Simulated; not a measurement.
# CoCl, PBE: a self-consistent calculation at fixed positions

Program: an electronic-structure code (development build), plane waves with its own PAW datasets. The cell is a known structure type with other elements put in, at an estimated volume. It was generated, and needn't be a real material.

## Input

Lengths are in Å, energies in eV and positions fractional. Keys for the starting density, mixing and convergence are left out.

```yaml
crystal:
  lattice:
    - [-2.59979694, 2.7651908, 0.0]
    - [2.59979694, 0.0, 2.95126014]
    - [2.59979694, 2.7651908, 0.0]
  atoms:
    - { symbol: Co, position: [0.0, 0.0, 0.0], spin: 3, spin_axis: [1.0, 0.0, 0.0] }
    - { symbol: Cl, position: [0.5, 0.0, 0.5] }
kpoints:
  mp_grid: { grid: [6, 6, 6], shift: [0.5, 0.5, 0.5] }
magnetization:
  noncollinear: true
  spin_orbit: false
  spin_spiral: { q: [0.5, 0.0, 0.0] }
scf:
  occupations: { method: fermi_dirac }
hamiltonian:
  pseudopotentials: { kind: paw }
  xc: pbe
basis:
  ecutwfc: 420
```

## Result

- Free energy: -6204.8285 eV per cell, -3102.4143 eV per atom (its zero depends on the PAW datasets)
- Energy extrapolated to zero smearing: -6204.8118 eV per cell
- Valence electrons: 24
- k-points at the start of the run: 108
- Spin: spinor wavefunctions

Electrons near each atom are the smooth valence density's integral over a sphere (radii in Å: Co 1.39, Cl 1.28). The spheres may overlap, only waves up to 11 Å⁻¹ are summed, and the values aren't ionic charges. The spin moments are the program's own, under a smooth weight round each atom that overlaps its neighbours', so an atom can show some of a neighbour's spin and they needn't add up to the total. Each is in the spiral's frame at its atom.

| Atom | Electrons | Spin moment (x, y, z), μB |
|---|---|---|
| Co 1 | 15.88 | 1.82, 0.00, 0.00 |
| Cl 2 | 6.16 | 0.00, 0.00, 0.00 |

Long-wave Fourier components of the smooth valence density, as its integral over the cell times exp(-iG·r), in electrons:

| h k l | d, Å | Re | Im |
|---|---|---|---|
| 0 0 1 | 3.188 | 9.16 | 0.00 |
| 0 1 1 | 3.188 | 9.16 | 0.00 |
| 1 0 0 | 3.188 | 9.16 | 0.00 |
| 1 -1 0 | 3.188 | 9.16 | 0.00 |
| 0 1 0 | 2.951 | 15.8 | 0.00 |
| 1 0 1 | 2.765 | 15.1 | 0.00 |
| 1 -1 -1 | 2.600 | 14.3 | 0.00 |
| 1 1 1 | 2.018 | 11.2 | 0.00 |
| 1 -1 1 | 2.018 | 11.2 | 0.00 |
| 1 0 -1 | 1.951 | 10.8 | 0.00 |
| 1 -2 -1 | 1.951 | 10.8 | 0.00 |
| 0 1 2 | 1.894 | 10.4 | 0.00 |
| 2 -1 0 | 1.894 | 10.4 | 0.00 |
| 0 1 -1 | 1.746 | 7.85 | 0.00 |

This state isn't known to be the ground state.
